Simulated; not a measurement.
# SmIn3, RPBE: a self-consistent calculation at fixed positions

Program: an electronic-structure code (development build), plane waves with its own PAW datasets. The cell matches entry 1539321 of the Crystallography Open Database, at 0.978 times its volume per atom.

## Input

Lengths are in Å, energies in eV and positions fractional. Keys for the starting density, mixing and convergence are left out.

```yaml
crystal:
  lattice:
    - [4.585534, 0.0, 0.0]
    - [0.0, 4.585534, 0.0]
    - [0.0, 0.0, 4.585534]
  atoms:
    - { symbol: Sm, position: [0.0, 0.0, 0.0] }
    - { symbol: In, position: [0.0, 0.5, 0.5] }
    - { symbol: In, position: [0.5, 0.0, 0.5] }
    - { symbol: In, position: [0.5, 0.5, 0.0] }
kpoints:
  mp_grid: { grid: [4, 4, 4], shift: [0.0, 0.0, 0.0] }
magnetization:
  spin_polarized: false
scf:
  occupations: { method: fermi_dirac }
  lower_state_search: "off"
hamiltonian:
  pseudopotentials: { kind: paw }
  xc: rpbe
basis:
  ecutwfc: 420
```

## Result

- Free energy: -25070.9377 eV per cell, -6267.7344 eV per atom (its zero depends on the PAW datasets)
- Energy extrapolated to zero smearing: -25070.5769 eV per cell
- Valence electrons: 55
- k-points at the start of the run: 10
- Spin: not polarised

Electrons near each atom are the smooth valence density's integral over a sphere (radii in Å: Sm 1.40, In 1.40). The spheres may overlap, only waves up to 11 Å⁻¹ are summed, and the values aren't ionic charges.

| Atom | Electrons |
|---|---|
| Sm 1 | 13.78 |
| In 2 | 11.50 |
| In 3 | 11.50 |
| In 4 | 11.50 |

Long-wave Fourier components of the smooth valence density, as its integral over the cell times exp(-iG·r), in electrons:

| h k l | d, Å | Re | Im |
|---|---|---|---|
| 0 0 1 | 4.585 | 1.89 | 0.00 |
| 0 1 0 | 4.585 | 1.89 | 0.00 |
| 1 0 0 | 4.585 | 1.89 | 0.00 |
| 0 1 1 | 3.243 | 1.16 | 0.00 |
| 0 1 -1 | 3.243 | 1.16 | 0.00 |
| 1 0 1 | 3.243 | 1.16 | 0.00 |
| 1 0 -1 | 3.243 | 1.16 | 0.00 |
| 1 1 0 | 3.243 | 1.16 | 0.00 |
| 1 -1 0 | 3.243 | 1.16 | 0.00 |
| 1 1 1 | 2.647 | 27.6 | 0.00 |
| 1 1 -1 | 2.647 | 27.6 | 0.00 |
| 1 -1 1 | 2.647 | 27.6 | 0.00 |
| 1 -1 -1 | 2.647 | 27.6 | 0.00 |
| 0 0 2 | 2.293 | 23.3 | 0.00 |

This state isn't known to be the ground state.
